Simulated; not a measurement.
# Pt5La, PBE: a self-consistent calculation at fixed positions

Program: an electronic-structure code (development build), plane waves with its own PAW datasets. The cell is strained, with displaced atoms. It was generated, and needn't be a real material.

## Input

Lengths are in Å, energies in eV and positions fractional. Keys for the starting density, mixing and convergence are left out.

```yaml
crystal:
  lattice:
    - [5.497856, 0.041681, -0.012853]
    - [-2.712832, 4.706614, -0.00103]
    - [-0.010458, -0.007006, 4.414685]
  atoms:
    - { symbol: Pt, position: [0.328927, 0.63631, 0.99413] }
    - { symbol: Pt, position: [0.680124, 0.350332, 0.000424] }
    - { symbol: Pt, position: [0.530444, 0.995377, 0.501999] }
    - { symbol: Pt, position: [0.51682, 0.508817, 0.527966] }
    - { symbol: Pt, position: [0.002233, 0.473054, 0.471715] }
    - { symbol: La, position: [0.938629, 0.010258, 0.01123] }
kpoints:
  mp_grid: { grid: [4, 4, 4], shift: [0.0, 0.0, 0.5] }
magnetization:
  spin_polarized: false
scf:
  occupations: { method: fermi_dirac }
  lower_state_search: "off"
hamiltonian:
  pseudopotentials: { kind: paw }
  xc: pbe
basis:
  ecutwfc: 420
```

## Result

- Free energy: -68868.9650 eV per cell, -11478.1608 eV per atom (its zero depends on the PAW datasets)
- Energy extrapolated to zero smearing: -68868.8981 eV per cell
- Valence electrons: 101
- k-points at the start of the run: 32
- Spin: not polarised

Electrons near each atom are the smooth valence density's integral over a sphere (radii in Å: Pt 1.40, La 1.40). The spheres may overlap, only waves up to 11 Å⁻¹ are summed, and the values aren't ionic charges.

| Atom | Electrons |
|---|---|
| Pt 1 | 17.11 |
| Pt 2 | 17.12 |
| Pt 3 | 17.07 |
| Pt 4 | 17.13 |
| Pt 5 | 17.10 |
| La 6 | 8.26 |

Long-wave Fourier components of the smooth valence density, as its integral over the cell times exp(-iG·r), in electrons:

| h k l | d, Å | Re | Im |
|---|---|---|---|
| 1 0 0 | 4.784 | -20.9 | 7.19 |
| 0 1 0 | 4.727 | -25.4 | -2.44 |
| 1 -1 0 | 4.721 | -19.8 | 9.04 |
| 0 0 1 | 4.415 | -6.98 | 0.16 |
| 1 0 -1 | 3.253 | 4.80 | 3.50 |
| 1 0 1 | 3.235 | 5.28 | -5.93 |
| 0 1 -1 | 3.231 | 1.92 | 0.48 |
| 1 -1 -1 | 3.228 | 5.31 | -4.85 |
| 0 1 1 | 3.221 | 0.22 | -0.39 |
| 1 -1 1 | 3.221 | 5.61 | 2.08 |
| 1 1 0 | 2.752 | 12.6 | -0.19 |
| 2 -1 0 | 2.749 | 11.4 | 0.06 |
| 1 -2 0 | 2.716 | 11.4 | -1.52 |
| 2 0 0 | 2.392 | 16.1 | -2.80 |

This state isn't known to be the ground state.
